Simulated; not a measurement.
# FI, PBE0: a self-consistent calculation at fixed positions

Program: an electronic-structure code (development build), plane waves with its own PAW datasets. The system is an isolated atom, molecule or cluster in a periodic box.

## Input

Lengths are in Å, energies in eV and positions fractional. Keys for the starting density, mixing and convergence are left out.

```yaml
crystal:
  lattice:
    - [10.411925, 0.0, 0.0]
    - [0.0, 10.411925, 0.0]
    - [0.0, 0.0, 10.411925]
  atoms:
    - { symbol: F, position: [0.5, 0.5, 0.41767927], spin: 1.0 }
    - { symbol: I, position: [0.5, 0.5, 0.58232073], spin: 1.0 }
kpoints:
  mp_grid: { grid: [1, 1, 1], shift: [0, 0, 0] }
magnetization:
  spin_polarized: true
scf:
  occupations: { method: fermi_dirac }
hamiltonian:
  pseudopotentials: { kind: paw }
  xc: pbe0
basis:
  ecutwfc: 420
```

## Result

- Free energy: -8322.4122 eV per cell, -4161.2061 eV per atom (its zero depends on the PAW datasets)
- Energy extrapolated to zero smearing: -8322.4122 eV per cell
- Valence electrons: 24
- k-points at the start of the run: 1
- Spin: collinear, with every site's spin moment under 0.01 μB

Electrons near each atom are the smooth valence density's integral over a sphere (radii in Å: F 0.96, I 1.40). The spheres may overlap, only waves up to 11 Å⁻¹ are summed, and the values aren't ionic charges.

| Atom | Electrons |
|---|---|
| F 1 | 6.88 |
| I 2 | 15.63 |

Long-wave Fourier components of the smooth valence density, as its integral over the cell times exp(-iG·r), in electrons:

| h k l | d, Å | Re | Im |
|---|---|---|---|
| 0 0 1 | 10.412 | -20.0 | 4.55 |
| 0 1 0 | 10.412 | -22.9 | 0.00 |
| 1 0 0 | 10.412 | -22.9 | 0.00 |
| 0 1 1 | 7.362 | 19.2 | -4.20 |
| 0 1 -1 | 7.362 | 19.2 | 4.20 |
| 1 0 1 | 7.362 | 19.2 | -4.20 |
| 1 0 -1 | 7.362 | 19.2 | 4.20 |
| 1 1 0 | 7.362 | 22.0 | 0.00 |
| 1 -1 0 | 7.362 | 22.0 | 0.00 |
| 1 1 1 | 6.011 | -18.4 | 3.89 |
| 1 1 -1 | 6.011 | -18.4 | -3.89 |
| 1 -1 1 | 6.011 | -18.4 | 3.89 |
| 1 -1 -1 | 6.011 | -18.4 | -3.89 |
| 0 0 2 | 5.206 | 10.4 | -6.62 |

This state isn't known to be the ground state.
